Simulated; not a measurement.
# N3O6ZnPr, a composed functional: a self-consistent calculation at fixed positions

Program: an electronic-structure code (development build), plane waves with its own PAW datasets. The cell is a known structure type with other elements put in, at an estimated volume. It was generated, and needn't be a real material.

## Input

Lengths are in Å, energies in eV and positions fractional. Keys for the starting density, mixing and convergence are left out.

```yaml
crystal:
  lattice:
    - [3.599987, 2.078451, 2.923578]
    - [-3.599987, 2.078451, 2.923578]
    - [0.0, -4.15691, 2.923578]
  atoms:
    - { symbol: "N", position: [0.0395, 0.0897, 0.4851] }
    - { symbol: "N", position: [0.4851, 0.0395, 0.0897] }
    - { symbol: "N", position: [0.0897, 0.4851, 0.0395] }
    - { symbol: O, position: [0.8699, 0.0041, 0.6095] }
    - { symbol: O, position: [0.6095, 0.8699, 0.0041] }
    - { symbol: O, position: [0.0041, 0.6095, 0.8699] }
    - { symbol: Zn, position: [0.0194, 0.0193, 0.0194] }
    - { symbol: O, position: [0.2497, 0.0769, 0.5715] }
    - { symbol: O, position: [0.5715, 0.2497, 0.0769] }
    - { symbol: O, position: [0.0769, 0.5715, 0.2497] }
    - { symbol: Pr, position: [0.5553, 0.5552, 0.5553] }
kpoints:
  mp_grid: { grid: [4, 4, 4], shift: [0.5, 0.5, 0.5] }
magnetization:
  spin_polarized: false
scf:
  occupations: { method: methfessel_paxton, width: 0.0101 }
  lower_state_search: "off"
hamiltonian:
  pseudopotentials: { kind: paw }
  xc:
    exchange: { pbe: { weight: 1.0, kappa: 0.688, mu: 0.186 } }
    correlation: lyp
basis:
  ecutwfc: 420
```

## Result

- Free energy: -14716.9435 eV per cell, -1337.9040 eV per atom (its zero depends on the PAW datasets)
- Energy extrapolated to zero smearing: -14716.9434 eV per cell
- Valence electrons: 76
- k-points at the start of the run: 32
- Spin: not polarised

Electrons near each atom are the smooth valence density's integral over a sphere (radii in Å: N 1.02, O 0.95, Zn 1.40, Pr 1.40). The spheres may overlap, only waves up to 11 Å⁻¹ are summed, and the values aren't ionic charges.

| Atom | Electrons |
|---|---|
| N 1 | 6.89 |
| N 2 | 6.89 |
| N 3 | 6.89 |
| O 4 | 6.25 |
| O 5 | 6.25 |
| O 6 | 6.25 |
| Zn 7 | 11.15 |
| O 8 | 6.22 |
| O 9 | 6.22 |
| O 10 | 6.22 |
| Pr 11 | 10.26 |

Long-wave Fourier components of the smooth valence density, as its integral over the cell times exp(-iG·r), in electrons:

| h k l | d, Å | Re | Im |
|---|---|---|---|
| 0 0 1 | 5.082 | 9.93 | -0.23 |
| 0 1 0 | 5.082 | 9.93 | -0.23 |
| 1 0 0 | 5.082 | 9.93 | -0.23 |
| 0 1 -1 | 3.600 | 7.97 | -0.88 |
| 1 0 -1 | 3.600 | 7.97 | 0.89 |
| 1 -1 0 | 3.600 | 7.97 | -0.90 |
| 0 1 1 | 3.587 | 1.77 | 2.67 |
| 1 0 1 | 3.587 | 1.77 | 2.66 |
| 1 1 0 | 3.587 | 1.77 | 2.67 |
| 1 -1 1 | 2.938 | -12.7 | 8.09 |
| 1 -1 -1 | 2.938 | -12.7 | -8.09 |
| 1 1 -1 | 2.938 | -12.7 | 8.09 |
| 1 1 1 | 2.924 | -4.50 | 13.9 |
| 0 0 2 | 2.541 | 22.0 | -14.1 |

This state isn't known to be the ground state.
